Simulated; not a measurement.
# Pt4Si2, PBE with spin-orbit coupling: a self-consistent calculation at fixed positions

Program: an electronic-structure code (development build), plane waves with its own PAW datasets. The cell is a known structure type with other elements put in, at an estimated volume. It was generated, and needn't be a real material.

## Input

Lengths are in Å, energies in eV and positions fractional. Keys for the starting density, mixing and convergence are left out.

```yaml
crystal:
  lattice:
    - [5.08921, 0.0, 0.0]
    - [0.0, 5.561381, 0.0]
    - [0.0, 0.0, 3.372992]
  atoms:
    - { symbol: Pt, position: [0.25, 0.34489, 0.0] }
    - { symbol: Pt, position: [0.75, 0.65511, 0.0] }
    - { symbol: Pt, position: [0.75, 0.15511, 0.5] }
    - { symbol: Pt, position: [0.25, 0.84489, 0.5] }
    - { symbol: Si, position: [0.0, 0.0, 0.0] }
    - { symbol: Si, position: [0.5, 0.5, 0.5] }
kpoints:
  mp_grid: { grid: [4, 3, 5], shift: [0.5, 0.5, 0.5] }
magnetization:
  noncollinear: true
  spin_orbit: true
scf:
  occupations: { method: cold, width: 0.03 }
hamiltonian:
  pseudopotentials: { kind: paw_fr }
  xc: pbe
basis:
  ecutwfc: 420
```

## Result

- Free energy: -51502.8023 eV per cell, -8583.8004 eV per atom (its zero depends on the PAW datasets)
- Energy extrapolated to zero smearing: -51502.8018 eV per cell
- Valence electrons: 80
- k-points at the start of the run: 12
- Spin: spinor wavefunctions, with every site's spin moment under 0.01 μB

Electrons near each atom are the smooth valence density's integral over a sphere (radii in Å: Pt 1.40, Si 1.40). The spheres may overlap, only waves up to 11 Å⁻¹ are summed, and the values aren't ionic charges.

| Atom | Electrons |
|---|---|
| Pt 1 | 17.19 |
| Pt 2 | 17.19 |
| Pt 3 | 17.19 |
| Pt 4 | 17.19 |
| Si 5 | 4.85 |
| Si 6 | 4.85 |

Long-wave Fourier components of the smooth valence density, as the integral over the cell of the density times exp(-iG·r), in electrons:

| h k l | d, Å | Re | Im |
|---|---|---|---|
| 1 1 0 | 3.755 | 3.50 | 0.00 |
| 1 -1 0 | 3.755 | 3.50 | 0.00 |
| 0 1 1 | 2.884 | -21.4 | 0.00 |
| 0 1 -1 | 2.884 | -21.4 | 0.00 |
| 1 0 1 | 2.812 | 1.68 | 0.00 |
| 1 0 -1 | 2.812 | 1.68 | 0.00 |
| 0 2 0 | 2.781 | -13.1 | 0.00 |
| 2 0 0 | 2.545 | -35.1 | 0.00 |
| 1 1 1 | 2.509 | -29.6 | 0.00 |
| 1 1 -1 | 2.509 | -29.6 | 0.00 |
| 1 -1 1 | 2.509 | 29.6 | 0.00 |
| 1 -1 -1 | 2.509 | 29.6 | 0.00 |
| 1 2 0 | 2.440 | 32.0 | 0.00 |
| 1 -2 0 | 2.440 | -32.0 | 0.00 |

This state isn't known to be the ground state.
